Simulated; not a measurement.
# Ag2Cd4Ga2S8, r2SCAN: a self-consistent calculation at fixed positions

Program: an electronic-structure code (development build), plane waves with its own PAW datasets. The cell is strained, with displaced atoms. It was generated, and needn't be a real material.

## Input

Lengths are in Å, energies in eV and positions fractional. Keys for the starting density, mixing and convergence are left out.

```yaml
crystal:
  lattice:
    - [8.231495, 0.114346, -0.139984]
    - [0.097487, 7.153075, 0.041724]
    - [-0.113532, 0.039692, 6.900167]
  atoms:
    - { symbol: Ag, position: [0.002264, 0.336727, 0.51088] }
    - { symbol: Ag, position: [0.499531, 0.662313, 0.011417] }
    - { symbol: Cd, position: [0.256843, 0.831447, 0.515253] }
    - { symbol: Cd, position: [0.245457, 0.165753, 0.003941] }
    - { symbol: Cd, position: [0.753727, 0.825779, 0.504976] }
    - { symbol: Cd, position: [0.753966, 0.179672, 0.019008] }
    - { symbol: Ga, position: [0.490181, 0.323284, 0.509902] }
    - { symbol: Ga, position: [0.998302, 0.665313, 0.009293] }
    - { symbol: S, position: [0.262433, 0.169479, 0.395314] }
    - { symbol: S, position: [0.232321, 0.830939, 0.892491] }
    - { symbol: S, position: [0.736665, 0.171776, 0.393042] }
    - { symbol: S, position: [0.757514, 0.828237, 0.892875] }
    - { symbol: S, position: [0.003777, 0.675897, 0.356917] }
    - { symbol: S, position: [0.498692, 0.323579, 0.86743] }
    - { symbol: S, position: [0.498734, 0.64218, 0.398642] }
    - { symbol: S, position: [0.005448, 0.367877, 0.89789] }
kpoints:
  mp_grid: { grid: [3, 3, 3], shift: [0.0, 0.5, 0.5] }
magnetization:
  spin_polarized: false
scf:
  occupations: { method: fermi_dirac }
  lower_state_search: "off"
hamiltonian:
  pseudopotentials: { kind: paw }
  xc: r2scan
basis:
  ecutwfc: 500
```

## Result

- Free energy: -63118.4198 eV per cell, -3944.9012 eV per atom (its zero depends on the PAW datasets)
- Energy extrapolated to zero smearing: -63118.4198 eV per cell
- Valence electrons: 192
- k-points at the start of the run: 14
- Spin: not polarised

Electrons near each atom are the smooth valence density's integral over a sphere (radii in Å: Ag 1.40, Cd 1.40, Ga 1.40, S 1.32). The spheres may overlap, only waves up to 11 Å⁻¹ are summed, and the values aren't ionic charges.

| Atom | Electrons |
|---|---|
| Ag 1 | 17.97 |
| Ag 2 | 17.98 |
| Cd 3 | 18.68 |
| Cd 4 | 18.68 |
| Cd 5 | 18.65 |
| Cd 6 | 18.64 |
| Ga 7 | 11.94 |
| Ga 8 | 12.03 |
| S 9 | 5.35 |
| S 10 | 5.33 |
| S 11 | 5.32 |
| S 12 | 5.30 |
| S 13 | 5.33 |
| S 14 | 5.33 |
| S 15 | 5.33 |
| S 16 | 5.37 |

Long-wave Fourier components of the smooth valence density, as the integral over the cell of the density times exp(-iG·r), in electrons:

| h k l | d, Å | Re | Im |
|---|---|---|---|
| 1 0 0 | 8.226 | 0.61 | -1.27 |
| 0 1 0 | 7.151 | 3.43 | -0.34 |
| 0 0 1 | 6.897 | 0.15 | -0.44 |
| 1 1 0 | 5.473 | -1.14 | -8.45 |
| 1 0 -1 | 5.375 | -9.60 | 0.60 |
| 1 -1 0 | 5.324 | -0.08 | 5.63 |
| 1 0 1 | 5.199 | -3.86 | 1.01 |
| 0 1 1 | 4.995 | -1.87 | -11.0 |
| 0 1 -1 | 4.934 | -0.75 | -11.0 |
| 1 1 -1 | 4.314 | 5.48 | -0.33 |
| 1 -1 -1 | 4.279 | 2.64 | -1.03 |
| 1 1 1 | 4.260 | 7.63 | -2.92 |
| 1 -1 1 | 4.153 | 4.90 | -0.44 |
| 2 0 0 | 4.113 | -12.3 | 2.27 |

This state isn't known to be the ground state.
